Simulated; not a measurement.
# CrF6Mg, r2SCAN: a self-consistent calculation at fixed positions

Program: an electronic-structure code (development build), plane waves with its own PAW datasets. The cell is strained, with displaced atoms. It was generated, and needn't be a real material.

## Input

Lengths are in Å, energies in eV and positions fractional. Keys for the starting density, mixing and convergence are left out.

```yaml
crystal:
  lattice:
    - [5.303443, -0.005902, 0.010881]
    - [-2.656833, 4.537044, 0.005083]
    - [0.012771, -3.012268, 4.52482]
  atoms:
    - { symbol: Cr, position: [0.004196, 0.014166, 0.003657] }
    - { symbol: F, position: [0.207848, 0.825997, 0.733318] }
    - { symbol: F, position: [0.84775, 0.096986, 0.752555] }
    - { symbol: F, position: [0.693103, 0.502937, 0.76539] }
    - { symbol: F, position: [0.762965, 0.085322, 0.239708] }
    - { symbol: F, position: [0.158599, 0.956148, 0.273566] }
    - { symbol: F, position: [0.319551, 0.453318, 0.229954] }
    - { symbol: Mg, position: [0.546171, 0.003193, 0.553099] }
kpoints:
  mp_grid: { grid: [4, 5, 4], shift: [0.0, 0.0, 0.0] }
magnetization:
  spin_polarized: false
scf:
  occupations: { method: fermi_dirac }
  lower_state_search: "off"
hamiltonian:
  pseudopotentials: { kind: paw }
  xc: r2scan
basis:
  ecutwfc: 500
```

## Result

- Free energy: -10172.4146 eV per cell, -1271.5518 eV per atom (its zero depends on the PAW datasets)
- Energy extrapolated to zero smearing: -10172.2335 eV per cell
- Valence electrons: 66
- k-points at the start of the run: 42
- Spin: not polarised

Electrons near each atom are the smooth valence density's integral over a sphere (radii in Å: Cr 1.40, F 0.96, Mg 1.40). The spheres may overlap, only waves up to 11 Å⁻¹ are summed, and the values aren't ionic charges.

| Atom | Electrons |
|---|---|
| Cr 1 | 14.46 |
| F 2 | 6.71 |
| F 3 | 6.84 |
| F 4 | 6.73 |
| F 5 | 6.72 |
| F 6 | 6.69 |
| F 7 | 6.76 |
| Mg 8 | 10.29 |

Long-wave Fourier components of the smooth valence density, as its integral over the cell times exp(-iG·r), in electrons:

| h k l | d, Å | Re | Im |
|---|---|---|---|
| 0 0 1 | 4.532 | 3.72 | 2.56 |
| 1 0 0 | 4.343 | 7.60 | 2.28 |
| 1 -1 0 | 4.341 | 4.09 | 3.23 |
| 0 1 -1 | 4.295 | 6.47 | -0.77 |
| 1 -1 1 | 3.802 | 25.0 | -7.54 |
| 1 0 -1 | 3.784 | 25.9 | 0.28 |
| 0 1 0 | 3.780 | 24.8 | -2.24 |
| 1 0 1 | 2.736 | 5.09 | -1.52 |
| 1 -1 -1 | 2.728 | 9.23 | 7.28 |
| 0 1 -2 | 2.713 | 8.02 | 4.15 |
| 2 -1 0 | 2.652 | 3.29 | -4.59 |
| 1 -2 1 | 2.629 | -2.20 | -2.94 |
| 1 1 -1 | 2.624 | 4.52 | -3.59 |
| 1 -1 2 | 2.340 | 5.96 | 5.57 |

This state isn't known to be the ground state.
